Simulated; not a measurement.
# Na2Br2S2, PBE: a self-consistent calculation at fixed positions

Program: an electronic-structure code (development build), plane waves with its own PAW datasets. The cell is a known structure type with other elements put in, then strained and with its atoms displaced. It was generated, and needn't be a real material.

## Input

Lengths are in Å, energies in eV and positions fractional. Keys for the starting density, mixing and convergence are left out.

```yaml
crystal:
  lattice:
    - [4.269338, -0.020191, 0.032901]
    - [-0.020191, 4.092984, -0.027094]
    - [0.063157, -0.052011, 7.741754]
  atoms:
    - { symbol: Na, position: [0.990506, 0.481069, 0.18146] }
    - { symbol: Na, position: [0.489059, 0.01001, 0.823106] }
    - { symbol: Br, position: [0.992427, 0.497562, 0.623337] }
    - { symbol: Br, position: [0.499304, 0.001416, 0.382444] }
    - { symbol: S, position: [0.992362, 0.998655, 0.001418] }
    - { symbol: S, position: [0.491535, 0.513739, 0.999372] }
kpoints:
  mp_grid: { grid: [4, 5, 3], shift: [0.5, 0.5, 0.0] }
magnetization:
  spin_polarized: false
scf:
  occupations: { method: fermi_dirac }
  lower_state_search: "off"
hamiltonian:
  pseudopotentials: { kind: paw }
  xc: pbe
basis:
  ecutwfc: 420
```

## Result

- Free energy: -10343.9597 eV per cell, -1723.9933 eV per atom (its zero depends on the PAW datasets)
- Energy extrapolated to zero smearing: -10343.8297 eV per cell
- Valence electrons: 44
- k-points at the start of the run: 30
- Spin: not polarised

Electrons near each atom are the smooth valence density's integral over a sphere (radii in Å: Na 1.40, Br 1.40, S 1.32). The spheres may overlap, only waves up to 11 Å⁻¹ are summed, and the values aren't ionic charges.

| Atom | Electrons |
|---|---|
| Na 1 | 8.54 |
| Na 2 | 8.56 |
| Br 3 | 5.89 |
| Br 4 | 5.89 |
| S 5 | 5.07 |
| S 6 | 5.07 |

Long-wave Fourier components of the smooth valence density, as its integral over the cell times exp(-iG·r), in electrons:

| h k l | d, Å | Re | Im |
|---|---|---|---|
| 0 0 1 | 7.740 | 8.83 | 0.03 |
| 1 0 0 | 4.269 | 0.00 | 0.10 |
| 0 1 0 | 4.093 | 0.06 | -1.10 |
| 0 0 2 | 3.870 | -1.52 | 0.21 |
| 1 0 1 | 3.763 | 0.61 | -7.70 |
| 1 0 -1 | 3.713 | -0.77 | 7.37 |
| 0 1 -1 | 3.638 | 0.47 | -7.65 |
| 0 1 1 | 3.598 | -0.24 | 7.31 |
| 1 -1 0 | 2.968 | -13.5 | -0.14 |
| 1 1 0 | 2.940 | -13.4 | -1.31 |
| 1 0 2 | 2.890 | 0.31 | -15.5 |
| 1 0 -2 | 2.845 | -1.26 | 15.3 |
| 0 1 -2 | 2.831 | 0.75 | -14.1 |
| 0 1 2 | 2.794 | 0.17 | 15.8 |

This state isn't known to be the ground state.
